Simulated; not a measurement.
# Ti2O4, a composed functional: a self-consistent calculation at fixed positions

Program: an electronic-structure code (development build), plane waves with its own PAW datasets. The cell is strained, with displaced atoms. It was generated, and needn't be a real material.

## Input

Lengths are in Å, energies in eV and positions fractional. Keys for the starting density, mixing and convergence are left out.

```yaml
crystal:
  lattice:
    - [-1.83118255, 1.85867867, 4.67180965]
    - [1.83838516, -1.87045325, 4.67935263]
    - [1.86223891, 1.90150961, -4.67648977]
  atoms:
    - { symbol: Ti, position: [0.9816607, 0.99805591, 0.97230597], spin: 1.0 }
    - { symbol: Ti, position: [0.75532881, 0.29394167, 0.54751395], spin: 1.0 }
    - { symbol: O, position: [0.15890529, 0.18979643, 0.99383976] }
    - { symbol: O, position: [0.93028109, 0.44028834, 0.49058777] }
    - { symbol: O, position: [0.60267669, 0.05510438, 0.53103368] }
    - { symbol: O, position: [0.82400924, 0.84870394, 0.02950799] }
kpoints:
  mp_grid: { grid: [3, 3, 4], shift: [0, 0, 0] }
magnetization:
  spin_polarized: true
scf:
  occupations: { method: fermi_dirac }
hamiltonian:
  pseudopotentials: { kind: paw }
  xc: { preset: r2scan0, exx: 0.254 }
basis:
  ecutwfc: 500
```

## Result

The hybrid ran on the mesh above. Its free energy and density were then corrected to a 5×5×7 mesh, by adding the change that an r2SCAN run showed between the two meshes.

- Free energy: -7284.1008 eV per cell, -1214.0168 eV per atom (its zero depends on the PAW datasets)
- Valence electrons: 48
- k-points at the start of the run: 19
- Spin: collinear, with every site's spin moment under 0.01 μB

Electrons near each atom are the smooth valence density's integral over a sphere (radii in Å: Ti 1.40, O 0.95). The spheres may overlap, only waves up to 11 Å⁻¹ are summed, and the values aren't ionic charges.

| Atom | Electrons |
|---|---|
| Ti 1 | 13.78 |
| Ti 2 | 12.56 |
| O 3 | 6.05 |
| O 4 | 5.96 |
| O 5 | 6.01 |
| O 6 | 5.99 |

Long-wave Fourier components of the smooth valence density, as its integral over the cell times exp(-iG·r), in electrons:

| h k l | d, Å | Re | Im |
|---|---|---|---|
| 1 1 -1 | 4.676 | 1.12 | -0.51 |
| 0 1 -1 | 3.491 | 11.2 | 8.68 |
| 1 0 0 | 3.485 | 13.5 | 14.1 |
| 0 1 0 | 3.442 | 10.4 | -11.4 |
| 1 0 -1 | 3.439 | 13.6 | -11.4 |
| 0 0 1 | 2.659 | 0.23 | 2.99 |
| 1 -1 0 | 2.616 | 0.25 | 1.51 |
| 1 2 -2 | 2.403 | -2.06 | -0.21 |
| 2 1 -1 | 2.397 | -1.11 | 1.54 |
| 1 2 -1 | 2.386 | -0.15 | -0.79 |
| 2 1 -2 | 2.382 | -3.42 | -3.10 |
| 2 2 -2 | 2.338 | 9.63 | -0.68 |
| 1 1 -2 | 2.312 | -0.08 | -0.34 |
| 1 1 0 | 2.311 | 2.52 | -0.32 |

This state isn't known to be the ground state. A hybrid can settle in a wrong state on a partly filled d or f shell, so these values are doubtful.
